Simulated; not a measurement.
# Pb2Sb2O4Cl2, a composed functional: a self-consistent calculation at fixed positions

Program: an electronic-structure code (development build), plane waves with its own PAW datasets. The cell is strained, with displaced atoms. It was generated, and needn't be a real material.

## Input

Lengths are in Å, energies in eV and positions fractional. Keys for the starting density, mixing and convergence are left out.

```yaml
crystal:
  lattice:
    - [5.725725, 0.03123, -0.034708]
    - [2.828737, -6.031951, 0.032859]
    - [0.033748, 0.044681, -5.528889]
  atoms:
    - { symbol: Pb, position: [0.362304, 0.243845, 0.752363] }
    - { symbol: Pb, position: [0.623856, 0.760568, 0.262508] }
    - { symbol: Sb, position: [0.088585, 0.827891, 0.762579] }
    - { symbol: Sb, position: [0.923931, 0.179476, 0.267779] }
    - { symbol: O, position: [0.225939, 0.995791, 0.997203] }
    - { symbol: O, position: [0.767963, 0.001252, 0.49484] }
    - { symbol: O, position: [0.764787, 0.016233, 0.004307] }
    - { symbol: O, position: [0.209825, 0.994946, 0.501678] }
    - { symbol: Cl, position: [0.74726, 0.515757, 0.75178] }
    - { symbol: Cl, position: [0.261405, 0.485199, 0.250734] }
kpoints:
  mp_grid: { grid: [4, 3, 3], shift: [0.0, 0.0, 0.0] }
magnetization:
  spin_polarized: false
scf:
  occupations: { method: fermi_dirac }
  lower_state_search: "off"
hamiltonian:
  pseudopotentials: { kind: paw }
  xc: { exchange: r2scan, correlation: pbe }
basis:
  ecutwfc: 500
```

## Result

- Free energy: -41280.9765 eV per cell, -4128.0977 eV per atom (its zero depends on the PAW datasets)
- Energy extrapolated to zero smearing: -41280.9765 eV per cell
- Valence electrons: 96
- k-points at the start of the run: 19
- Spin: not polarised

Electrons near each atom are the smooth valence density's integral over a sphere (radii in Å: Pb 1.40, Sb 1.40, O 0.95, Cl 1.28). The spheres may overlap, only waves up to 11 Å⁻¹ are summed, and the values aren't ionic charges.

| Atom | Electrons |
|---|---|
| Pb 1 | 11.74 |
| Pb 2 | 11.74 |
| Sb 3 | 13.01 |
| Sb 4 | 12.99 |
| O 5 | 5.71 |
| O 6 | 5.67 |
| O 7 | 5.65 |
| O 8 | 5.74 |
| Cl 9 | 6.23 |
| Cl 10 | 6.23 |

Long-wave Fourier components of the smooth valence density, as its integral over the cell times exp(-iG·r), in electrons:

| h k l | d, Å | Re | Im |
|---|---|---|---|
| 0 1 0 | 6.047 | 23.1 | -0.53 |
| 0 0 1 | 5.528 | -1.05 | -0.11 |
| 1 0 0 | 5.197 | 8.87 | -1.20 |
| 1 1 0 | 5.153 | 6.93 | -1.47 |
| 0 1 -1 | 4.114 | 0.82 | 0.39 |
| 0 1 1 | 4.047 | -1.23 | 0.46 |
| 1 0 1 | 3.821 | 14.2 | -1.13 |
| 1 1 1 | 3.777 | -13.3 | 1.44 |
| 1 1 -1 | 3.762 | 13.4 | 1.30 |
| 1 0 -1 | 3.753 | -15.2 | -2.01 |
| 1 -1 0 | 3.313 | 13.4 | 0.80 |
| 1 2 0 | 3.279 | 12.9 | 0.45 |
| 0 2 0 | 3.023 | -0.43 | 0.39 |
| 1 -1 1 | 2.868 | 32.6 | -1.98 |

This state isn't known to be the ground state.
